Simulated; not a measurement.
# NaBiCs2Cl6, BLYP: a self-consistent calculation at fixed positions

Program: an electronic-structure code (development build), plane waves with its own PAW datasets. The cell is strained, with displaced atoms. It was generated, and needn't be a real material.

## Input

Lengths are in Å, energies in eV and positions fractional. Keys for the starting density, mixing and convergence are left out.

```yaml
crystal:
  lattice:
    - [0.09829, 5.527594, 5.443657]
    - [5.619184, -0.011341, 5.553288]
    - [5.509592, 5.527633, 0.098252]
  atoms:
    - { symbol: Na, position: [0.009353, 0.996923, 0.99737] }
    - { symbol: Bi, position: [0.520906, 0.467865, 0.519067] }
    - { symbol: Cs, position: [0.279222, 0.237833, 0.25636] }
    - { symbol: Cs, position: [0.736636, 0.75124, 0.771993] }
    - { symbol: Cl, position: [0.75762, 0.24107, 0.262494] }
    - { symbol: Cl, position: [0.245909, 0.740604, 0.270066] }
    - { symbol: Cl, position: [0.25709, 0.756816, 0.737922] }
    - { symbol: Cl, position: [0.734331, 0.242774, 0.752935] }
    - { symbol: Cl, position: [0.259034, 0.258283, 0.752137] }
    - { symbol: Cl, position: [0.730105, 0.776978, 0.216625] }
kpoints:
  mp_grid: { grid: [3, 3, 3], shift: [0.5, 0.5, 0.5] }
magnetization:
  spin_polarized: false
scf:
  occupations: { method: fermi_dirac }
  lower_state_search: "off"
hamiltonian:
  pseudopotentials: { kind: paw }
  xc: blyp
basis:
  ecutwfc: 420
```

## Result

- Free energy: -31817.2340 eV per cell, -3181.7234 eV per atom (its zero depends on the PAW datasets)
- Energy extrapolated to zero smearing: -31817.2340 eV per cell
- Valence electrons: 84
- k-points at the start of the run: 14
- Spin: not polarised

Electrons near each atom are the smooth valence density's integral over a sphere (radii in Å: Na 1.40, Bi 1.40, Cs 1.40, Cl 1.28). The spheres may overlap, only waves up to 11 Å⁻¹ are summed, and the values aren't ionic charges.

| Atom | Electrons |
|---|---|
| Na 1 | 8.25 |
| Bi 2 | 12.61 |
| Cs 3 | 6.66 |
| Cs 4 | 6.66 |
| Cl 5 | 6.21 |
| Cl 6 | 6.20 |
| Cl 7 | 6.20 |
| Cl 8 | 6.26 |
| Cl 9 | 6.23 |
| Cl 10 | 6.20 |

Long-wave Fourier components of the smooth valence density, as the integral over the cell of the density times exp(-iG·r), in electrons:

| h k l | d, Å | Re | Im |
|---|---|---|---|
| 0 1 0 | 6.438 | -2.27 | -2.13 |
| 1 1 1 | 6.421 | -6.90 | 0.29 |
| 0 0 1 | 6.268 | -3.77 | 1.56 |
| 1 0 0 | 6.268 | -7.49 | 1.06 |
| 1 0 1 | 5.533 | 18.4 | -0.46 |
| 0 1 1 | 5.512 | 18.9 | 1.48 |
| 1 1 0 | 5.446 | 18.8 | 2.48 |
| 1 2 1 | 3.950 | 16.5 | 2.93 |
| 1 -1 0 | 3.909 | 15.6 | -2.76 |
| 1 1 2 | 3.901 | 16.0 | -1.64 |
| 0 1 -1 | 3.885 | 16.2 | 5.07 |
| 2 1 1 | 3.878 | 16.4 | -6.02 |
| 1 0 -1 | 3.803 | 16.0 | 1.95 |
| 0 2 1 | 3.359 | -2.22 | -2.00 |

This state isn't known to be the ground state.
